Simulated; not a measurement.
# Pb3Li3Hf4Tl2, r2SCAN: a self-consistent calculation at fixed positions

Program: an electronic-structure code (development build), plane waves with its own PAW datasets. The cell is a stack of two films. It was generated, and needn't be a real material.

## Input

Lengths are in Å, energies in eV and positions fractional. Keys for the starting density, mixing and convergence are left out.

```yaml
crystal:
  lattice:
    - [3.601316, 0.000371, -0.000338]
    - [0.000371, 3.600161, 7.1e-05]
    - [-0.002302, 0.000481, 24.531147]
  atoms:
    - { symbol: Pb, position: [0.176041, 0.712663, 0.031765] }
    - { symbol: Pb, position: [0.25883, 0.715545, 0.18742] }
    - { symbol: Pb, position: [0.187937, 0.734321, 0.340957] }
    - { symbol: Li, position: [0.726952, 0.246338, 0.112655] }
    - { symbol: Li, position: [0.811187, 0.26507, 0.269147] }
    - { symbol: Li, position: [0.703311, 0.274445, 0.425345] }
    - { symbol: Hf, position: [0.454425, 0.098244, 0.513964] }
    - { symbol: Hf, position: [0.941555, 0.607883, 0.756656] }
    - { symbol: Hf, position: [0.936241, 0.579816, 0.601803] }
    - { symbol: Hf, position: [0.45856, 0.996563, 0.855024] }
    - { symbol: Tl, position: [0.520531, 0.120474, 0.667336] }
    - { symbol: Tl, position: [0.024534, 0.608054, 0.931984] }
kpoints:
  mp_grid: { grid: [5, 5, 1], shift: [0.5, 0.5, 0.0] }
magnetization:
  spin_polarized: false
scf:
  occupations: { method: fermi_dirac }
  lower_state_search: "off"
hamiltonian:
  pseudopotentials: { kind: paw }
  xc: r2scan
basis:
  ecutwfc: 500
```

## Result

- Free energy: -122223.7773 eV per cell, -10185.3148 eV per atom (its zero depends on the PAW datasets)
- Energy extrapolated to zero smearing: -122223.6542 eV per cell
- Valence electrons: 181
- k-points at the start of the run: 13
- Spin: not polarised

Electrons near each atom are the smooth valence density's integral over a sphere (radii in Å: Pb 1.40, Li 1.40, Hf 1.40, Tl 1.40). The spheres may overlap, only waves up to 11 Å⁻¹ are summed, and the values aren't ionic charges.

| Atom | Electrons |
|---|---|
| Pb 1 | 12.10 |
| Pb 2 | 11.99 |
| Pb 3 | 11.99 |
| Li 4 | 2.49 |
| Li 5 | 2.54 |
| Li 6 | 2.62 |
| Hf 7 | 23.66 |
| Hf 8 | 23.58 |
| Hf 9 | 23.77 |
| Hf 10 | 23.67 |
| Tl 11 | 11.50 |
| Tl 12 | 11.52 |

Long-wave Fourier components of the smooth valence density, as its integral over the cell times exp(-iG·r), in electrons:

| h k l | d, Å | Re | Im |
|---|---|---|---|
| 0 0 1 | 24.531 | -13.6 | 46.9 |
| 0 0 2 | 12.266 | -0.80 | -5.68 |
| 0 0 3 | 8.177 | -15.1 | 19.3 |
| 0 0 4 | 6.133 | -2.35 | -20.5 |
| 0 0 5 | 4.906 | 3.71 | 10.6 |
| 0 0 6 | 4.088 | 12.8 | -16.9 |
| 1 0 0 | 3.601 | 5.40 | -15.3 |
| 0 1 0 | 3.600 | -2.70 | 30.3 |
| 1 0 -1 | 3.563 | 26.8 | -17.1 |
| 1 0 1 | 3.563 | -13.0 | -7.21 |
| 0 1 1 | 3.562 | -2.83 | 16.6 |
| 0 1 -1 | 3.562 | -0.28 | 21.9 |
| 0 0 7 | 3.504 | -13.8 | -34.1 |
| 1 0 -2 | 3.456 | -25.3 | 6.95 |

This state isn't known to be the ground state.
